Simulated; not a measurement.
# Ir4Na2Sn4, r2SCAN +U: a self-consistent calculation at fixed positions

Program: an electronic-structure code (development build), plane waves with its own PAW datasets. The cell is a known structure type with other elements put in, at an estimated volume. It was generated, and needn't be a real material.

## Input

Lengths are in Å, energies in eV and positions fractional. Keys for the starting density, mixing and convergence are left out.

```yaml
crystal:
  lattice:
    - [4.40148892, 0.0, 0.0]
    - [0.0, 4.40148892, 0.0]
    - [0.0, 0.0, 9.82630663]
  atoms:
    - { symbol: Ir, position: [0.0, 0.5, 0.6391] }
    - { symbol: Ir, position: [0.5, 0.0, 0.3609] }
    - { symbol: Na, position: [0.0, 0.5, 0.2434] }
    - { symbol: Na, position: [0.5, 0.0, 0.7566] }
    - { symbol: Sn, position: [0.0, 0.0, 0.5] }
    - { symbol: Sn, position: [0.5, 0.5, 0.5] }
    - { symbol: Ir, position: [0.0, 0.0, 0.0] }
    - { symbol: Ir, position: [0.5, 0.5, 0.0] }
    - { symbol: Sn, position: [0.0, 0.5, 0.894] }
    - { symbol: Sn, position: [0.5, 0.0, 0.106] }
kpoints:
  mp_grid: { grid: [4, 4, 2], shift: [0.5, 0.5, 0.0] }
magnetization:
  spin_polarized: true
  magnetic_field: 333.91
scf:
  occupations: { method: fermi_dirac }
hamiltonian:
  pseudopotentials: { kind: paw }
  xc: r2scan
  hubbard:
    projectors: all-electron-ortho-atomic
    sites: [{ species: Ir, l: d, u_eff: 3.36 }]
basis:
  ecutwfc: 500
```

## Result

- Free energy: -74917.4940 eV per cell, -7491.7494 eV per atom (its zero depends on the PAW datasets)
- Energy extrapolated to zero smearing: -74917.4194 eV per cell
- Valence electrons: 142
- k-points at the start of the run: 6
- Spin: collinear
- Total spin moment of the cell: about 0.2 μB

Electrons near each atom are the smooth valence density's integral over a sphere (radii in Å: Ir 1.40, Na 1.40, Sn 1.40). The spheres may overlap, only waves up to 11 Å⁻¹ are summed, and the values aren't ionic charges. The spin moments are the program's own, from other spheres that don't overlap.

| Atom | Electrons | Spin moment, μB |
|---|---|---|
| Ir 1 | 16.38 | 0.03 |
| Ir 2 | 16.38 | 0.03 |
| Na 3 | 8.30 | 0.00 |
| Na 4 | 8.30 | 0.00 |
| Sn 5 | 12.54 | 0.01 |
| Sn 6 | 12.54 | 0.01 |
| Ir 7 | 16.49 | 0.02 |
| Ir 8 | 16.49 | 0.02 |
| Sn 9 | 12.99 | 0.00 |
| Sn 10 | 12.99 | 0.00 |

Long-wave Fourier components of the smooth valence density, as its integral over the cell times exp(-iG·r), in electrons:

| h k l | d, Å | Re | Im |
|---|---|---|---|
| 0 0 1 | 9.826 | 6.66 | 0.00 |
| 0 0 2 | 4.913 | 34.6 | 0.00 |
| 0 1 1 | 4.017 | 0.00 | -17.0 |
| 0 1 -1 | 4.017 | 0.00 | 17.0 |
| 1 0 1 | 4.017 | 0.00 | 17.0 |
| 1 0 -1 | 4.017 | 0.00 | -17.0 |
| 0 1 2 | 3.278 | 0.00 | 5.76 |
| 0 1 -2 | 3.278 | 0.00 | -5.76 |
| 1 0 2 | 3.278 | 0.00 | -5.76 |
| 1 0 -2 | 3.278 | 0.00 | 5.76 |
| 0 0 3 | 3.275 | 14.3 | 0.00 |
| 1 1 0 | 3.112 | -13.3 | 0.00 |
| 1 -1 0 | 3.112 | -13.3 | 0.00 |
| 1 1 1 | 2.967 | 3.41 | 0.00 |

This state isn't known to be the ground state.
